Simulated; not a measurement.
# Sm6Ge10, r2SCAN: a self-consistent calculation at fixed positions

Program: an electronic-structure code (development build), plane waves with its own PAW datasets. The cell matches entry 4332826 of the Crystallography Open Database, at 0.990 times its volume per atom.

## Input

Lengths are in Å, energies in eV and positions fractional. Keys for the starting density, mixing and convergence are left out.

```yaml
crystal:
  lattice:
    - [-5.808858, 0.0, 0.0]
    - [2.904429, 0.0, 6.914546]
    - [2.904429, 8.709151, 0.0]
  atoms:
    - { symbol: Sm, position: [0.99999, 0.99998, 0.0] }
    - { symbol: Sm, position: [0.24999, 0.49998, 0.5] }
    - { symbol: Sm, position: [0.58069, 0.51266, 0.16338] }
    - { symbol: Sm, position: [0.93197, 0.51266, 0.83662] }
    - { symbol: Sm, position: [0.34535, 0.01266, 0.66338] }
    - { symbol: Sm, position: [0.66731, 0.01266, 0.33662] }
    - { symbol: Ge, position: [0.44614, 0.89228, 0.0] }
    - { symbol: Ge, position: [0.69614, 0.39228, 0.5] }
    - { symbol: Ge, position: [0.93212, 0.31492, 0.13928] }
    - { symbol: Ge, position: [0.3828, 0.31492, 0.86072] }
    - { symbol: Ge, position: [0.77208, 0.81492, 0.63928] }
    - { symbol: Ge, position: [0.04284, 0.81492, 0.36072] }
    - { symbol: Ge, position: [0.18318, 0.67364, 0.1741] }
    - { symbol: Ge, position: [0.49046, 0.67364, 0.8259] }
    - { symbol: Ge, position: [0.91456, 0.17364, 0.6741] }
    - { symbol: Ge, position: [0.25908, 0.17364, 0.3259] }
kpoints:
  mp_grid: { grid: [4, 3, 2], shift: [0.5, 0.0, 0.5] }
magnetization:
  spin_polarized: false
scf:
  occupations: { method: fermi_dirac }
  lower_state_search: standard
hamiltonian:
  pseudopotentials: { kind: paw }
  xc: r2scan
basis:
  ecutwfc: 500
```

## Result

- Free energy: -92559.6602 eV per cell, -5784.9788 eV per atom (its zero depends on the PAW datasets)
- Energy extrapolated to zero smearing: -92559.1976 eV per cell
- Valence electrons: 236
- k-points at the start of the run: 12
- Spin: not polarised

Electrons near each atom are the smooth valence density's integral over a sphere (radii in Å: Sm 1.40, Ge 1.40). The spheres may overlap, only waves up to 11 Å⁻¹ are summed, and the values aren't ionic charges.

| Atom | Electrons |
|---|---|
| Sm 1 | 13.74 |
| Sm 2 | 13.74 |
| Sm 3 | 13.75 |
| Sm 4 | 13.75 |
| Sm 5 | 13.76 |
| Sm 6 | 13.75 |
| Ge 7 | 13.03 |
| Ge 8 | 13.03 |
| Ge 9 | 13.06 |
| Ge 10 | 13.06 |
| Ge 11 | 13.06 |
| Ge 12 | 13.06 |
| Ge 13 | 13.17 |
| Ge 14 | 13.17 |
| Ge 15 | 13.17 |
| Ge 16 | 13.17 |

Long-wave Fourier components of the smooth valence density, as its integral over the cell times exp(-iG·r), in electrons:

| h k l | d, Å | Re | Im |
|---|---|---|---|
| 0 1 1 | 5.415 | -4.57 | 8.52 |
| 0 1 -1 | 5.415 | -4.57 | 8.52 |
| 1 0 0 | 5.119 | 2.23 | -5.29 |
| 1 0 -1 | 5.119 | 5.29 | 2.23 |
| 1 -1 0 | 5.119 | 2.23 | 5.29 |
| 1 -1 -1 | 5.119 | 5.29 | -2.23 |
| 0 0 2 | 4.355 | -10.1 | 0.00 |
| 1 0 1 | 3.937 | -11.9 | -18.0 |
| 1 0 -2 | 3.937 | -18.0 | 11.9 |
| 1 -1 1 | 3.937 | -11.9 | 18.0 |
| 1 -1 -2 | 3.937 | -18.0 | -11.9 |
| 1 1 0 | 3.536 | 7.58 | -9.79 |
| 1 1 -1 | 3.536 | -9.79 | -7.57 |
| 1 -2 0 | 3.536 | 7.58 | 9.79 |

This state isn't known to be the ground state.
